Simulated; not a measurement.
# SiC2N2S, PBE: a self-consistent calculation at fixed positions

Program: an electronic-structure code (development build), plane waves with its own PAW datasets. The system is an isolated atom, molecule or cluster in a periodic box.

## Input

Lengths are in Å, energies in eV and positions fractional. Keys for the starting density, mixing and convergence are left out.

```yaml
crystal:
  lattice:
    - [14.029094, 0.0, 0.0]
    - [0.0, 11.81374, 0.0]
    - [0.0, 0.0, 14.781141]
  atoms:
    - { symbol: Si, position: [0.500954374, 0.442437225, 0.525420118] }
    - { symbol: C, position: [0.577722653, 0.508719477, 0.604398259] }
    - { symbol: "N", position: [0.627428657, 0.557562775, 0.64638465] }
    - { symbol: C, position: [0.518284076, 0.497675198, 0.426978413] }
    - { symbol: "N", position: [0.533691772, 0.537917061, 0.35361535] }
    - { symbol: S, position: [0.372571343, 0.475209899, 0.564647091] }
kpoints:
  mp_grid: { grid: [1, 1, 1], shift: [0.0, 0.0, 0.0] }
magnetization:
  spin_polarized: false
scf:
  occupations: { method: gaussian, width: 0.1097 }
  lower_state_search: "off"
hamiltonian:
  pseudopotentials: { kind: paw }
  xc: pbe
basis:
  ecutwfc: 420
```

## Result

- Free energy: -2802.5560 eV per cell, -467.0927 eV per atom (its zero depends on the PAW datasets)
- Energy extrapolated to zero smearing: -2802.5560 eV per cell
- Valence electrons: 28
- k-points at the start of the run: 1
- Spin: not polarised

Electrons near each atom are the smooth valence density's integral over a sphere (radii in Å: Si 1.40, C 1.06, N 1.02, S 1.32). The spheres may overlap, only waves up to 11 Å⁻¹ are summed, and the values aren't ionic charges.

| Atom | Electrons |
|---|---|
| Si 1 | 4.82 |
| C 2 | 5.04 |
| N 3 | 5.37 |
| C 4 | 4.77 |
| N 5 | 5.05 |
| S 6 | 5.34 |

Long-wave Fourier components of the smooth valence density, as its integral over the cell times exp(-iG·r), in electrons:

| h k l | d, Å | Re | Im |
|---|---|---|---|
| 0 0 1 | 14.781 | -21.4 | 3.56 |
| 1 0 0 | 14.029 | -23.2 | 2.73 |
| 0 1 0 | 11.814 | -26.1 | 1.12 |
| 1 0 1 | 10.175 | 16.5 | -2.16 |
| 1 0 -1 | 10.175 | 19.1 | 0.55 |
| 0 1 1 | 9.228 | 19.8 | -3.17 |
| 0 1 -1 | 9.228 | 20.0 | 3.14 |
| 1 1 0 | 9.037 | 19.3 | -3.35 |
| 1 -1 0 | 9.037 | 23.9 | -1.70 |
| 1 1 1 | 7.710 | -14.0 | 0.73 |
| 1 1 -1 | 7.710 | -16.0 | 0.70 |
| 1 -1 1 | 7.710 | -16.8 | 3.06 |
| 1 -1 -1 | 7.710 | -19.5 | -1.46 |
| 0 0 2 | 7.391 | 6.88 | -5.42 |

This state isn't known to be the ground state.
